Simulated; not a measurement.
# Mg3N3BAl, PBE: a self-consistent calculation at fixed positions

Program: an electronic-structure code (development build), plane waves with its own PAW datasets. The cell is a crystal's, with a point defect. It was generated, and needn't be a real material.

## Input

Lengths are in Å, energies in eV and positions fractional. Keys for the starting density, mixing and convergence are left out.

```yaml
crystal:
  lattice:
    - [3.164173, 0.017233, 0.009626]
    - [0.017458, 3.290612, 0.000846]
    - [0.023962, 0.002079, 7.810756]
  atoms:
    - { symbol: Mg, position: [0.99453, 0.960403, 0.000285] }
    - { symbol: Mg, position: [0.534445, 0.52093, 0.267124] }
    - { symbol: Mg, position: [0.491483, 0.510136, 0.726472] }
    - { symbol: "N", position: [0.497266, 0.509197, 0.005542] }
    - { symbol: "N", position: [0.035032, 0.003293, 0.332124] }
    - { symbol: "N", position: [0.987473, 0.005727, 0.684574] }
    - { symbol: B, position: [0.965392, 0.037944, 0.504014] }
    - { symbol: Al, position: [0.454312, 0.014368, 0.438111] }
kpoints:
  mp_grid: { grid: [6, 6, 3], shift: [0.0, 0.0, 0.5] }
magnetization:
  spin_polarized: false
scf:
  occupations: { method: fermi_dirac }
  lower_state_search: "off"
hamiltonian:
  pseudopotentials: { kind: paw }
  xc: pbe
basis:
  ecutwfc: 420
```

## Result

- Free energy: -7610.3160 eV per cell, -951.2895 eV per atom (its zero depends on the PAW datasets)
- Energy extrapolated to zero smearing: -7610.2920 eV per cell
- Valence electrons: 51
- k-points at the start of the run: 56
- Spin: not polarised

Electrons near each atom are the smooth valence density's integral over a sphere (radii in Å: Mg 1.40, N 1.02, B 1.15, Al 1.40). The spheres may overlap, only waves up to 11 Å⁻¹ are summed, and the values aren't ionic charges.

| Atom | Electrons |
|---|---|
| Mg 1 | 9.21 |
| Mg 2 | 9.80 |
| Mg 3 | 9.26 |
| N 4 | 4.83 |
| N 5 | 5.48 |
| N 6 | 5.05 |
| B 7 | 4.93 |
| Al 8 | 5.14 |

Long-wave Fourier components of the smooth valence density, as its integral over the cell times exp(-iG·r), in electrons:

| h k l | d, Å | Re | Im |
|---|---|---|---|
| 0 0 1 | 7.811 | 2.69 | -0.80 |
| 0 0 2 | 3.905 | -5.03 | 0.33 |
| 0 1 0 | 3.291 | -1.73 | 2.83 |
| 1 0 0 | 3.164 | -3.12 | 1.02 |
| 0 1 1 | 3.033 | 0.66 | 2.40 |
| 0 1 -1 | 3.032 | -0.41 | 2.19 |
| 1 0 1 | 2.939 | 2.48 | 0.60 |
| 1 0 -1 | 2.926 | 0.70 | -0.34 |
| 0 0 3 | 2.603 | 19.3 | -1.37 |
| 0 1 2 | 2.517 | 13.5 | 1.60 |
| 0 1 -2 | 2.516 | 13.6 | -0.81 |
| 1 0 2 | 2.466 | 13.7 | 0.46 |
| 1 0 -2 | 2.451 | 12.9 | -1.25 |
| 1 1 0 | 2.293 | 26.7 | -1.11 |

This state isn't known to be the ground state.
